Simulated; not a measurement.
# AlFeB, a composed functional: a self-consistent calculation at fixed positions

Program: an electronic-structure code (development build), plane waves with its own PAW datasets. The system is an isolated atom, molecule or cluster in a periodic box.

## Input

Lengths are in Å, energies in eV and positions fractional. Keys for the starting density, mixing and convergence are left out.

```yaml
crystal:
  lattice:
    - [15.209706, 0.0, 0.0]
    - [0.0, 15.209706, 0.0]
    - [0.0, 0.0, 15.209706]
  atoms:
    - { symbol: Al, position: [0.5, 0.5, 0.5] }
    - { symbol: Fe, position: [0.59344773, 0.604528975, 0.591913179], spin: 4 }
    - { symbol: B, position: [0.59344773, 0.697757519, 0.5] }
kpoints:
  mp_grid: { grid: [1, 1, 1], shift: [0.0, 0.0, 0.0] }
magnetization:
  spin_polarized: true
scf:
  occupations: { method: fermi_dirac }
hamiltonian:
  pseudopotentials: { kind: paw }
  xc: { exchange: r2scan, correlation: pbesol }
basis:
  ecutwfc: 500
```

## Result

- Free energy: -5179.8819 eV per cell, -1726.6273 eV per atom (its zero depends on the PAW datasets)
- Energy extrapolated to zero smearing: -5179.8810 eV per cell
- Valence electrons: 22
- k-points at the start of the run: 1
- Spin: collinear
- Total spin moment of the cell: about 2.0 μB

Electrons near each atom are the smooth valence density's integral over a sphere (radii in Å: Al 1.40, Fe 1.40, B 1.15). The spheres may overlap, only waves up to 11 Å⁻¹ are summed, and the values aren't ionic charges. The spin moments are the program's own, from other spheres that don't overlap.

| Atom | Electrons | Spin moment, μB |
|---|---|---|
| Al 1 | 1.62 | -0.07 |
| Fe 2 | 15.22 | 2.77 |
| B 3 | 2.23 | -0.50 |

Long-wave Fourier components of the smooth valence density, as its integral over the cell times exp(-iG·r), in electrons:

| h k l | d, Å | Re | Im |
|---|---|---|---|
| 0 0 1 | 15.210 | -18.9 | 8.46 |
| 0 1 0 | 15.210 | -16.1 | 12.4 |
| 1 0 0 | 15.210 | -18.3 | 10.3 |
| 0 1 1 | 10.755 | 8.61 | -17.3 |
| 0 1 -1 | 10.755 | 18.7 | -4.05 |
| 1 0 1 | 10.755 | 11.1 | -15.7 |
| 1 0 -1 | 10.755 | 20.4 | -1.82 |
| 1 1 0 | 10.755 | 6.70 | -17.4 |
| 1 -1 0 | 10.755 | 20.3 | 2.90 |
| 1 1 1 | 8.781 | 2.12 | 17.4 |
| 1 1 -1 | 8.781 | -13.5 | 12.1 |
| 1 -1 1 | 8.781 | -17.9 | 5.54 |
| 1 -1 -1 | 8.781 | -16.8 | -10.9 |
| 0 0 2 | 7.605 | 11.0 | -13.6 |

This state isn't known to be the ground state.
